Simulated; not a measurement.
# MgLa, r2SCAN: a self-consistent calculation at fixed positions

Program: an electronic-structure code (development build), plane waves with its own PAW datasets. The cell is a known structure type with other elements put in, at an estimated volume. It was generated, and needn't be a real material.

## Input

Lengths are in Å, energies in eV and positions fractional. Keys for the starting density, mixing and convergence are left out.

```yaml
crystal:
  lattice:
    - [3.889409, 0.0, 0.0]
    - [0.0, 3.889409, 0.0]
    - [0.0, 0.0, 3.889409]
  atoms:
    - { symbol: Mg, position: [0.0, 0.0, 0.0] }
    - { symbol: La, position: [0.5, 0.5, 0.5] }
kpoints:
  mp_grid: { grid: [5, 5, 5], shift: [0.5, 0.5, 0.5] }
magnetization:
  spin_polarized: false
scf:
  occupations: { method: fermi_dirac }
  lower_state_search: "off"
hamiltonian:
  pseudopotentials: { kind: paw }
  xc: r2scan
basis:
  ecutwfc: 500
```

## Result

- Free energy: -8191.3057 eV per cell, -4095.6528 eV per atom (its zero depends on the PAW datasets)
- Energy extrapolated to zero smearing: -8191.2620 eV per cell
- Valence electrons: 21
- k-points at the start of the run: 10
- Spin: not polarised

Electrons near each atom are the smooth valence density's integral over a sphere (radii in Å: Mg 1.40, La 1.40). The spheres may overlap, only waves up to 11 Å⁻¹ are summed, and the values aren't ionic charges.

| Atom | Electrons |
|---|---|
| Mg 1 | 8.96 |
| La 2 | 8.22 |

Long-wave Fourier components of the smooth valence density, as its integral over the cell times exp(-iG·r), in electrons:

| h k l | d, Å | Re | Im |
|---|---|---|---|
| 0 0 1 | 3.889 | 2.20 | 0.00 |
| 0 1 0 | 3.889 | 2.20 | 0.00 |
| 1 0 0 | 3.889 | 2.20 | 0.00 |
| 0 1 1 | 2.750 | 10.1 | 0.00 |
| 0 1 -1 | 2.750 | 10.1 | 0.00 |
| 1 0 1 | 2.750 | 10.1 | 0.00 |
| 1 0 -1 | 2.750 | 10.1 | 0.00 |
| 1 1 0 | 2.750 | 10.1 | 0.00 |
| 1 -1 0 | 2.750 | 10.1 | 0.00 |
| 1 1 1 | 2.246 | 3.96 | 0.00 |
| 1 1 -1 | 2.246 | 3.96 | 0.00 |
| 1 -1 1 | 2.246 | 3.96 | 0.00 |
| 1 -1 -1 | 2.246 | 3.96 | 0.00 |
| 0 0 2 | 1.945 | 6.98 | 0.00 |

This state isn't known to be the ground state.
